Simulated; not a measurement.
# MnAs, PBE +U: a self-consistent calculation at fixed positions

Program: an electronic-structure code (development build), plane waves with its own PAW datasets. The cell is a known structure type with other elements put in, at an estimated volume. It was generated, and needn't be a real material.

## Input

Lengths are in Å, energies in eV and positions fractional. Keys for the starting density, mixing and convergence are left out.

```yaml
crystal:
  lattice:
    - [0.0, 2.83659055, 2.83659055]
    - [2.83659055, 0.0, 2.83659055]
    - [2.83659055, 2.83659055, 0.0]
  atoms:
    - { symbol: Mn, position: [0.0, 0.0, 0.0], spin: 4.0 }
    - { symbol: As, position: [0.25, 0.25, 0.25] }
kpoints:
  mp_grid: { grid: [6, 6, 6], shift: [0.0, 0.0, 0.0] }
magnetization:
  spin_polarized: true
scf:
  occupations: { method: fermi_dirac, width: 0.031 }
hamiltonian:
  pseudopotentials: { kind: paw }
  xc: pbe
  hubbard:
    projectors: all-electron-ortho-atomic
    sites: [{ species: Mn, l: d, u_eff: 5.99 }]
basis:
  ecutwfc: 420
```

## Result

- Free energy: -8752.7631 eV per cell, -4376.3816 eV per atom (its zero depends on the PAW datasets)
- Energy extrapolated to zero smearing: -8752.7616 eV per cell
- Valence electrons: 30
- k-points at the start of the run: 16
- Spin: collinear
- Total spin moment of the cell: about 4.0 μB

Electrons near each atom are the smooth valence density's integral over a sphere (radii in Å: Mn 1.40, As 1.40). The spheres may overlap, only waves up to 11 Å⁻¹ are summed, and the values aren't ionic charges. The spin moments are the program's own, from other spheres that don't overlap.

| Atom | Electrons | Spin moment, μB |
|---|---|---|
| Mn 1 | 14.16 | 4.20 |
| As 2 | 14.25 | -0.36 |

Eigenvalues of the Hubbard occupation matrices (spin up; spin down):

- Mn 1 3d: 0.97 0.97 0.97 0.99 0.99; 0.03 0.03 0.10 0.10 0.10

Long-wave Fourier components of the smooth valence density, as its integral over the cell times exp(-iG·r), in electrons:

| h k l | d, Å | Re | Im |
|---|---|---|---|
| 0 0 1 | 3.275 | 10.8 | -10.7 |
| 0 1 0 | 3.275 | 10.8 | -10.7 |
| 1 0 0 | 3.275 | 10.8 | -10.7 |
| 1 1 1 | 3.275 | 10.8 | 10.7 |
| 0 1 1 | 2.837 | 0.24 | 0.00 |
| 1 0 1 | 2.837 | 0.24 | 0.00 |
| 1 1 0 | 2.837 | 0.24 | 0.00 |
| 0 1 -1 | 2.006 | 14.7 | 0.00 |
| 1 0 -1 | 2.006 | 14.7 | 0.00 |
| 1 1 2 | 2.006 | 14.7 | 0.00 |
| 1 2 1 | 2.006 | 14.7 | 0.00 |
| 1 -1 0 | 2.006 | 14.7 | 0.00 |
| 2 1 1 | 2.006 | 14.7 | 0.00 |
| 0 1 2 | 1.710 | 6.29 | 5.95 |

This state isn't known to be the ground state.
